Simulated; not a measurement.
# Pd6Lu2B2, a composed functional: a self-consistent calculation at fixed positions

Program: an electronic-structure code (development build), plane waves with its own PAW datasets. The cell is strained, with displaced atoms. It was generated, and needn't be a real material.

## Input

Lengths are in Å, energies in eV and positions fractional. Keys for the starting density, mixing and convergence are left out.

```yaml
crystal:
  lattice:
    - [8.161454, 0.010984, -0.009988]
    - [0.005492, 4.098397, 0.007894]
    - [-0.004994, 0.007894, 4.083856]
  atoms:
    - { symbol: Pd, position: [0.003798, 0.515009, 0.523088] }
    - { symbol: Pd, position: [0.48397, 0.42941, 0.513002] }
    - { symbol: Pd, position: [0.281266, 0.016317, 0.52076] }
    - { symbol: Pd, position: [0.733283, 0.053808, 0.524772] }
    - { symbol: Pd, position: [0.27418, 0.495798, 0.019016] }
    - { symbol: Pd, position: [0.748259, 0.497757, 0.987566] }
    - { symbol: Lu, position: [0.991691, 0.012728, 0.990566] }
    - { symbol: Lu, position: [0.528347, 0.991057, 0.001229] }
    - { symbol: B, position: [0.236929, 0.488327, 0.506873] }
    - { symbol: B, position: [0.745269, 0.504397, 0.51287] }
kpoints:
  mp_grid: { grid: [3, 5, 5], shift: [0.0, 0.0, 0.5] }
magnetization:
  spin_polarized: false
scf:
  occupations: { method: fermi_dirac }
  lower_state_search: "off"
hamiltonian:
  pseudopotentials: { kind: paw }
  xc: { exchange: { rpw86: 0.58, slater: 0.42 }, correlation: vwn5 }
basis:
  ecutwfc: 420
```

## Result

- Free energy: -71611.6814 eV per cell, -7161.1681 eV per atom (its zero depends on the PAW datasets)
- Energy extrapolated to zero smearing: -71611.6005 eV per cell
- Valence electrons: 164
- k-points at the start of the run: 38
- Spin: not polarised

Electrons near each atom are the smooth valence density's integral over a sphere (radii in Å: Pd 1.40, Lu 1.40, B 1.15). The spheres may overlap, only waves up to 11 Å⁻¹ are summed, and the values aren't ionic charges.

| Atom | Electrons |
|---|---|
| Pd 1 | 17.82 |
| Pd 2 | 18.01 |
| Pd 3 | 17.85 |
| Pd 4 | 18.02 |
| Pd 5 | 17.75 |
| Pd 6 | 17.92 |
| Lu 7 | 22.95 |
| Lu 8 | 23.23 |
| B 9 | 3.75 |
| B 10 | 3.70 |

Long-wave Fourier components of the smooth valence density, as its integral over the cell times exp(-iG·r), in electrons:

| h k l | d, Å | Re | Im |
|---|---|---|---|
| 1 0 0 | 8.161 | -7.27 | 3.70 |
| 0 1 0 | 4.098 | 8.16 | -12.0 |
| 0 0 1 | 4.084 | 8.03 | 7.93 |
| 2 0 0 | 4.081 | 8.12 | 3.18 |
| 1 1 0 | 3.667 | -0.92 | 10.4 |
| 1 -1 0 | 3.659 | -5.05 | 0.05 |
| 1 0 -1 | 3.656 | 4.85 | 4.30 |
| 1 0 1 | 3.648 | -1.00 | 7.90 |
| 0 1 1 | 2.898 | 14.3 | 9.75 |
| 2 1 0 | 2.896 | 16.2 | -5.24 |
| 2 0 -1 | 2.890 | 12.0 | -4.94 |
| 2 -1 0 | 2.888 | 13.7 | -7.45 |
| 0 1 -1 | 2.887 | 12.1 | 6.04 |
| 2 0 1 | 2.883 | 12.0 | -3.75 |

This state isn't known to be the ground state.
